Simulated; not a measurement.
# BaEr2NiO5, a composed functional: a self-consistent calculation at fixed positions

Program: an electronic-structure code (development build), plane waves with its own PAW datasets. The cell is a known structure type with other elements put in, at an estimated volume. It was generated, and needn't be a real material.

## Input

Lengths are in Å, energies in eV and positions fractional. Keys for the starting density, mixing and convergence are left out.

```yaml
crystal:
  lattice:
    - [0.0, 5.75372, 0.0]
    - [3.737746, 0.0, 0.0]
    - [1.868873, 2.87686, -5.666841]
  atoms:
    - { symbol: Ba, position: [0.0, 0.0, 0.0] }
    - { symbol: Er, position: [0.7027, 0.2027, 0.5946] }
    - { symbol: Er, position: [0.2973, 0.7973, 0.4054] }
    - { symbol: Ni, position: [0.5, 0.5, 0.0] }
    - { symbol: O, position: [0.106, 0.351, 0.298] }
    - { symbol: O, position: [0.596, 0.351, 0.298] }
    - { symbol: O, position: [0.894, 0.649, 0.702] }
    - { symbol: O, position: [0.404, 0.649, 0.702] }
    - { symbol: O, position: [0.5, 0.0, 0.0] }
kpoints:
  mp_grid: { grid: [4, 5, 3], shift: [0.0, 0.5, 0.0] }
magnetization:
  spin_polarized: false
scf:
  occupations: { method: fermi_dirac }
  lower_state_search: "off"
hamiltonian:
  pseudopotentials: { kind: paw }
  xc: { exchange: { rpw86: 0.56, b88: 0.44 }, correlation: pbesol }
basis:
  ecutwfc: 420
```

## Result

- Free energy: -39040.6772 eV per cell, -4337.8530 eV per atom (its zero depends on the PAW datasets)
- Energy extrapolated to zero smearing: -39040.0787 eV per cell
- Valence electrons: 102
- k-points at the start of the run: 31
- Spin: not polarised

Electrons near each atom are the smooth valence density's integral over a sphere (radii in Å: Ba 1.40, Er 1.40, Ni 1.38, O 0.95). The spheres may overlap, only waves up to 11 Å⁻¹ are summed, and the values aren't ionic charges.

| Atom | Electrons |
|---|---|
| Ba 1 | 7.37 |
| Er 2 | 20.15 |
| Er 3 | 20.15 |
| Ni 4 | 18.05 |
| O 5 | 5.65 |
| O 6 | 5.65 |
| O 7 | 5.65 |
| O 8 | 5.65 |
| O 9 | 5.78 |

Long-wave Fourier components of the smooth valence density, as its integral over the cell times exp(-iG·r), in electrons:

| h k l | d, Å | Re | Im |
|---|---|---|---|
| 0 0 1 | 5.667 | -9.20 | 0.00 |
| 1 0 0 | 5.130 | -26.3 | 0.00 |
| 1 0 1 | 5.130 | -26.3 | 0.00 |
| 0 1 0 | 3.550 | -7.49 | 0.00 |
| 0 1 1 | 3.550 | -7.49 | 0.00 |
| 1 0 2 | 3.158 | 9.22 | 0.00 |
| 1 0 -1 | 3.158 | 9.22 | 0.00 |
| 1 1 1 | 3.134 | -16.6 | 0.00 |
| 1 -1 0 | 3.134 | -16.6 | 0.00 |
| 2 0 1 | 2.877 | 31.3 | 0.00 |
| 0 0 2 | 2.833 | 16.6 | 0.00 |
| 1 1 0 | 2.743 | 34.1 | 0.00 |
| 1 1 2 | 2.743 | 34.1 | 0.00 |
| 1 -1 1 | 2.743 | 34.1 | 0.00 |

This state isn't known to be the ground state.
